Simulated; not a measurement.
# Ga2Cu2, r2SCAN: a self-consistent calculation at fixed positions

Program: an electronic-structure code (development build), plane waves with its own PAW datasets. The cell is disordered. It was generated, and needn't be a real material.

## Input

Lengths are in Å, energies in eV and positions fractional. Keys for the starting density, mixing and convergence are left out.

```yaml
crystal:
  lattice:
    - [3.621202, 0.189457, -0.157085]
    - [0.395584, 3.632927, -0.04277]
    - [-0.171408, 0.230579, 4.300343]
  atoms:
    - { symbol: Ga, position: [0.407994, 0.953002, 0.951933] }
    - { symbol: Ga, position: [0.786768, 0.398894, 0.113237] }
    - { symbol: Cu, position: [0.345839, 0.198265, 0.444723] }
    - { symbol: Cu, position: [0.918392, 0.736676, 0.621253] }
kpoints:
  mp_grid: { grid: [5, 5, 4], shift: [0.0, 0.0, 0.0] }
magnetization:
  spin_polarized: false
scf:
  occupations: { method: tetrahedron }
  lower_state_search: "off"
hamiltonian:
  pseudopotentials: { kind: paw }
  xc: r2scan
basis:
  ecutwfc: 500
```

## Result

- Free energy: -20841.7207 eV per cell, -5210.4302 eV per atom (its zero depends on the PAW datasets)
- Valence electrons: 64
- k-points at the start of the run: 51
- Spin: not polarised

Electrons near each atom are the smooth valence density's integral over a sphere (radii in Å: Ga 1.40, Cu 1.40). The spheres may overlap, only waves up to 11 Å⁻¹ are summed, and the values aren't ionic charges.

| Atom | Electrons |
|---|---|
| Ga 1 | 12.53 |
| Ga 2 | 12.42 |
| Cu 3 | 18.90 |
| Cu 4 | 18.71 |

Long-wave Fourier components of the smooth valence density, as its integral over the cell times exp(-iG·r), in electrons:

| h k l | d, Å | Re | Im |
|---|---|---|---|
| 0 0 1 | 4.290 | -9.23 | 1.99 |
| 0 1 0 | 3.603 | 5.23 | -2.24 |
| 1 0 0 | 3.569 | -1.28 | -1.00 |
| 1 0 -1 | 2.870 | -5.21 | 0.12 |
| 0 1 1 | 2.831 | -19.3 | 5.68 |
| 1 1 0 | 2.773 | -23.6 | 0.77 |
| 0 1 -1 | 2.692 | 17.3 | -3.73 |
| 1 0 1 | 2.633 | -8.42 | 15.1 |
| 1 1 -1 | 2.360 | 23.3 | -17.8 |
| 1 -1 0 | 2.350 | -0.44 | -29.0 |
| 1 1 1 | 2.299 | 5.18 | -25.9 |
| 0 0 2 | 2.145 | 16.7 | -7.40 |
| 1 -1 -1 | 2.145 | -23.0 | 8.80 |
| 1 -1 1 | 1.987 | -18.3 | 13.1 |

This state isn't known to be the ground state.
